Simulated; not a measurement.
# S2TbRb, r2SCAN: a self-consistent calculation at fixed positions

Program: an electronic-structure code (development build), plane waves with its own PAW datasets. The cell is a crystal's, with a point defect. It was generated, and needn't be a real material.

## Input

Lengths are in Å, energies in eV and positions fractional. Keys for the starting density, mixing and convergence are left out.

```yaml
crystal:
  lattice:
    - [1.970336, 3.560157, -0.01219]
    - [-1.972168, 3.561215, 0.002699]
    - [-1.999382, 1.177181, 7.553047]
  atoms:
    - { symbol: S, position: [0.534289, 0.893301, 0.5133] }
    - { symbol: S, position: [0.254104, 0.492698, 0.70712] }
    - { symbol: Tb, position: [0.794073, 0.46089, 0.316153] }
    - { symbol: Rb, position: [0.984013, 0.098702, 0.994478] }
kpoints:
  mp_grid: { grid: [5, 6, 3], shift: [0.0, 0.5, 0.5] }
magnetization:
  spin_polarized: false
scf:
  occupations: { method: gaussian, width: 0.0247 }
  lower_state_search: standard
hamiltonian:
  pseudopotentials: { kind: paw }
  xc: r2scan
basis:
  ecutwfc: 500
```

## Result

- Free energy: -15040.9574 eV per cell, -3760.2393 eV per atom (its zero depends on the PAW datasets)
- Energy extrapolated to zero smearing: -15040.9568 eV per cell
- Valence electrons: 40
- k-points at the start of the run: 45
- Spin: not polarised

Electrons near each atom are the smooth valence density's integral over a sphere (radii in Å: S 1.32, Tb 1.40, Rb 1.40). The spheres may overlap, only waves up to 11 Å⁻¹ are summed, and the values aren't ionic charges.

| Atom | Electrons |
|---|---|
| S 1 | 5.32 |
| S 2 | 5.16 |
| Tb 3 | 16.93 |
| Rb 4 | 7.54 |

Long-wave Fourier components of the smooth valence density, as the integral over the cell of the density times exp(-iG·r), in electrons:

| h k l | d, Å | Re | Im |
|---|---|---|---|
| 0 0 1 | 7.547 | -6.06 | -9.73 |
| 0 0 2 | 3.773 | -3.60 | 8.19 |
| 1 1 0 | 3.519 | 0.78 | -13.4 |
| 0 1 1 | 3.413 | 4.41 | 4.87 |
| 1 0 0 | 3.405 | 4.95 | 10.0 |
| 1 1 1 | 3.394 | -7.31 | 3.69 |
| 1 0 -1 | 3.306 | -7.59 | -1.08 |
| 0 1 0 | 3.295 | -8.81 | -4.09 |
| 1 1 -1 | 3.018 | 19.5 | 2.92 |
| 0 1 2 | 2.953 | 17.1 | -5.74 |
| 1 0 1 | 2.935 | 17.7 | -6.86 |
| 1 1 2 | 2.795 | 10.8 | 2.76 |
| 1 0 -2 | 2.754 | 8.38 | -7.04 |
| 0 1 -1 | 2.737 | 8.40 | -10.1 |

This state isn't known to be the ground state. Spin polarisation was switched off, and a magnetic state may lie much lower.
